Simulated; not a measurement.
# O4F2K2, r2SCAN: a self-consistent calculation at fixed positions

Program: an electronic-structure code (development build), plane waves with its own PAW datasets. The cell is a known structure type with other elements put in, at an estimated volume. It was generated, and needn't be a real material.

## Input

Lengths are in Å, energies in eV and positions fractional. Keys for the starting density, mixing and convergence are left out.

```yaml
crystal:
  lattice:
    - [3.048491, 0.0, 0.0]
    - [-1.524246, 2.640072, 0.0]
    - [0.0, 0.0, 11.989544]
  atoms:
    - { symbol: O, position: [0.3333, 0.6667, 0.0837] }
    - { symbol: O, position: [0.6666, 0.3333, 0.5837] }
    - { symbol: O, position: [0.3333, 0.6667, 0.4163] }
    - { symbol: O, position: [0.6667, 0.3334, 0.9163] }
    - { symbol: F, position: [0.0, 0.0, 0.0] }
    - { symbol: F, position: [0.0, 0.0, 0.5] }
    - { symbol: K, position: [0.6667, 0.3333, 0.25] }
    - { symbol: K, position: [0.3334, 0.6667, 0.75] }
kpoints:
  mp_grid: { grid: [7, 7, 2], shift: [0.0, 0.0, 0.0] }
magnetization:
  spin_polarized: false
scf:
  occupations: { method: fermi_dirac, width: 0.0256 }
  lower_state_search: "off"
hamiltonian:
  pseudopotentials: { kind: paw }
  xc: r2scan
basis:
  ecutwfc: 500
```

## Result

- Free energy: -6954.0119 eV per cell, -869.2515 eV per atom (its zero depends on the PAW datasets)
- Energy extrapolated to zero smearing: -6953.9940 eV per cell
- Valence electrons: 56
- k-points at the start of the run: 50
- Spin: not polarised

Electrons near each atom are the smooth valence density's integral over a sphere (radii in Å: O 0.95, F 0.96, K 1.40). The spheres may overlap, only waves up to 11 Å⁻¹ are summed, and the values aren't ionic charges.

| Atom | Electrons |
|---|---|
| O 1 | 5.28 |
| O 2 | 5.28 |
| O 3 | 5.28 |
| O 4 | 5.28 |
| F 5 | 6.38 |
| F 6 | 6.38 |
| K 7 | 7.95 |
| K 8 | 7.95 |

Long-wave Fourier components of the smooth valence density, as its integral over the cell times exp(-iG·r), in electrons:

| h k l | d, Å | Re | Im |
|---|---|---|---|
| 0 0 2 | 5.995 | 9.31 | 0.00 |
| 0 0 4 | 2.997 | 11.6 | 0.00 |
| 0 1 0 | 2.640 | -2.68 | 0.00 |
| 1 -1 0 | 2.640 | -2.69 | 0.00 |
| 1 0 0 | 2.640 | -2.69 | 0.00 |
| 0 1 1 | 2.578 | -0.66 | 0.00 |
| 0 1 -1 | 2.578 | 0.65 | 0.00 |
| 1 -1 1 | 2.578 | -0.66 | 0.00 |
| 1 -1 -1 | 2.578 | 0.66 | 0.00 |
| 1 0 1 | 2.578 | 0.66 | 0.00 |
| 1 0 -1 | 2.578 | -0.65 | 0.00 |
| 0 1 2 | 2.416 | 9.60 | 0.00 |
| 0 1 -2 | 2.416 | 9.60 | 0.00 |
| 1 -1 2 | 2.416 | 9.60 | 0.00 |

This state isn't known to be the ground state.
